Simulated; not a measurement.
# Sc7Ru7, a composed functional: a self-consistent calculation at fixed positions

Program: an electronic-structure code (development build), plane waves with its own PAW datasets. The cell is a slab in vacuum. It was generated, and needn't be a real material.

## Input

Lengths are in Å, energies in eV and positions fractional. Keys for the starting density, mixing and convergence are left out.

```yaml
crystal:
  lattice:
    - [3.280957, 0.0, 0.0]
    - [0.001576, -3.273696, 0.0]
    - [0.0, 0.0, 30.62493]
  atoms:
    - { symbol: Sc, position: [0.54136, 0.513757, 0.083591] }
    - { symbol: Sc, position: [0.49362, 0.492842, 0.187192] }
    - { symbol: Sc, position: [0.475355, 0.507024, 0.295229] }
    - { symbol: Sc, position: [0.496145, 0.472357, 0.404074] }
    - { symbol: Sc, position: [0.47213, 0.444759, 0.506671] }
    - { symbol: Sc, position: [0.523595, 0.493036, 0.616447] }
    - { symbol: Sc, position: [0.467974, 0.462508, 0.729913] }
    - { symbol: Ru, position: [0.003236, 0.010016, 0.031408] }
    - { symbol: Ru, position: [0.982128, 0.977983, 0.133747] }
    - { symbol: Ru, position: [0.962636, 0.984619, 0.242865] }
    - { symbol: Ru, position: [0.978747, 0.984716, 0.351868] }
    - { symbol: Ru, position: [0.954661, 0.050394, 0.454308] }
    - { symbol: Ru, position: [0.963662, 0.979727, 0.563248] }
    - { symbol: Ru, position: [0.956456, 0.980999, 0.67607] }
kpoints:
  mp_grid: { grid: [6, 6, 1], shift: [0.0, 0.5, 0.0] }
magnetization:
  spin_polarized: false
scf:
  occupations: { method: fermi_dirac }
  lower_state_search: "off"
hamiltonian:
  pseudopotentials: { kind: paw }
  xc: { exchange: slater, correlation: lyp }
basis:
  ecutwfc: 420
```

## Result

- Free energy: -54422.4558 eV per cell, -3887.3183 eV per atom (its zero depends on the PAW datasets)
- Energy extrapolated to zero smearing: -54422.1895 eV per cell
- Valence electrons: 189
- k-points at the start of the run: 18
- Spin: not polarised

Electrons near each atom are the smooth valence density's integral over a sphere (radii in Å: Sc 1.40, Ru 1.40). The spheres may overlap, only waves up to 11 Å⁻¹ are summed, and the values aren't ionic charges.

| Atom | Electrons |
|---|---|
| Sc 1 | 9.84 |
| Sc 2 | 9.72 |
| Sc 3 | 9.72 |
| Sc 4 | 9.87 |
| Sc 5 | 9.78 |
| Sc 6 | 9.68 |
| Sc 7 | 9.51 |
| Ru 8 | 14.77 |
| Ru 9 | 15.09 |
| Ru 10 | 15.03 |
| Ru 11 | 15.03 |
| Ru 12 | 15.16 |
| Ru 13 | 15.03 |
| Ru 14 | 14.97 |

Long-wave Fourier components of the smooth valence density, as its integral over the cell times exp(-iG·r), in electrons:

| h k l | d, Å | Re | Im |
|---|---|---|---|
| 0 0 1 | 30.625 | -38.5 | -41.4 |
| 0 0 2 | 15.312 | 1.47 | -38.6 |
| 0 0 3 | 10.208 | 12.2 | -17.2 |
| 0 0 4 | 7.656 | 0.13 | 0.23 |
| 0 0 5 | 6.125 | -7.89 | -8.57 |
| 0 0 6 | 5.104 | -2.34 | -13.9 |
| 0 0 7 | 4.375 | 10.1 | -2.64 |
| 0 0 8 | 3.828 | -0.73 | 1.45 |
| 0 0 9 | 3.403 | 7.53 | -23.5 |
| 1 0 0 | 3.281 | 24.5 | 11.8 |
| 0 1 0 | 3.274 | 25.1 | -2.69 |
| 1 0 1 | 3.262 | 1.58 | -13.4 |
| 1 0 -1 | 3.262 | -2.39 | 5.46 |
| 0 1 1 | 3.255 | 0.54 | -3.97 |

This state isn't known to be the ground state.
